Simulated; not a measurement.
# V2F4, r2SCAN with spin-orbit coupling: a self-consistent calculation at fixed positions

Program: an electronic-structure code (development build), plane waves with its own PAW datasets. The cell is a known structure type with other elements put in, at an estimated volume. It was generated, and needn't be a real material.

## Input

Lengths are in Å, energies in eV and positions fractional. Keys for the starting density, mixing and convergence are left out.

```yaml
crystal:
  lattice:
    - [4.956034, 0.0, 0.0]
    - [0.0, 4.956034, 0.0]
    - [0.0, 0.0, 3.384094]
  atoms:
    - { symbol: V, position: [0.0, 0.0, 0.0], spin: 2, spin_axis: [-0.998, 0.06054, 0.01838] }
    - { symbol: V, position: [0.5, 0.5, 0.5], spin: 2, spin_axis: [-0.998, 0.06054, 0.01838] }
    - { symbol: F, position: [0.302, 0.302, 0.0] }
    - { symbol: F, position: [0.198, 0.802, 0.5] }
    - { symbol: F, position: [0.698, 0.698, 0.0] }
    - { symbol: F, position: [0.802, 0.198, 0.5] }
kpoints:
  mp_grid: { grid: [4, 4, 5], shift: [0.5, 0.5, 0.5] }
magnetization:
  noncollinear: true
  spin_orbit: true
scf:
  occupations: { method: fermi_dirac }
hamiltonian:
  pseudopotentials: { kind: paw_fr }
  xc: r2scan
basis:
  ecutwfc: 500
```

## Result

- Free energy: -9077.5237 eV per cell, -1512.9206 eV per atom (its zero depends on the PAW datasets)
- Energy extrapolated to zero smearing: -9077.5237 eV per cell
- Valence electrons: 54
- k-points at the start of the run: 40
- Spin: spinor wavefunctions
- Total spin moment of the cell: about (-6.0, 0.4, 0.1) μB

Electrons near each atom are the smooth valence density's integral over a sphere (radii in Å: V 1.40, F 0.96). The spheres may overlap, only waves up to 11 Å⁻¹ are summed, and the values aren't ionic charges. The spin moments are the program's own, under a smooth weight round each atom that overlaps its neighbours', so an atom can show some of a neighbour's spin and they needn't add up to the total.

| Atom | Electrons | Spin moment (x, y, z), μB |
|---|---|---|
| V 1 | 11.89 | -2.47, 0.15, 0.04 |
| V 2 | 11.89 | -2.47, 0.15, 0.04 |
| F 3 | 6.74 | -0.23, 0.01, 0.00 |
| F 4 | 6.74 | -0.23, 0.01, 0.00 |
| F 5 | 6.74 | -0.23, 0.01, 0.00 |
| F 6 | 6.74 | -0.23, 0.01, 0.00 |

Long-wave Fourier components of the smooth valence density, as its integral over the cell times exp(-iG·r), in electrons:

| h k l | d, Å | Re | Im |
|---|---|---|---|
| 1 1 0 | 3.504 | 20.7 | 0.00 |
| 1 -1 0 | 3.504 | 20.7 | 0.00 |
| 0 1 1 | 2.795 | 9.16 | 0.00 |
| 0 1 -1 | 2.795 | 9.16 | 0.00 |
| 1 0 1 | 2.795 | 9.16 | 0.00 |
| 1 0 -1 | 2.795 | 9.16 | 0.00 |
| 0 2 0 | 2.478 | -0.90 | 0.00 |
| 2 0 0 | 2.478 | -0.90 | 0.00 |
| 1 1 1 | 2.434 | -17.3 | 0.00 |
| 1 1 -1 | 2.434 | -17.3 | 0.00 |
| 1 -1 1 | 2.434 | 17.3 | 0.00 |
| 1 -1 -1 | 2.434 | 17.3 | 0.00 |
| 1 2 0 | 2.216 | 10.2 | 0.00 |
| 1 -2 0 | 2.216 | -10.2 | 0.00 |

This state isn't known to be the ground state.
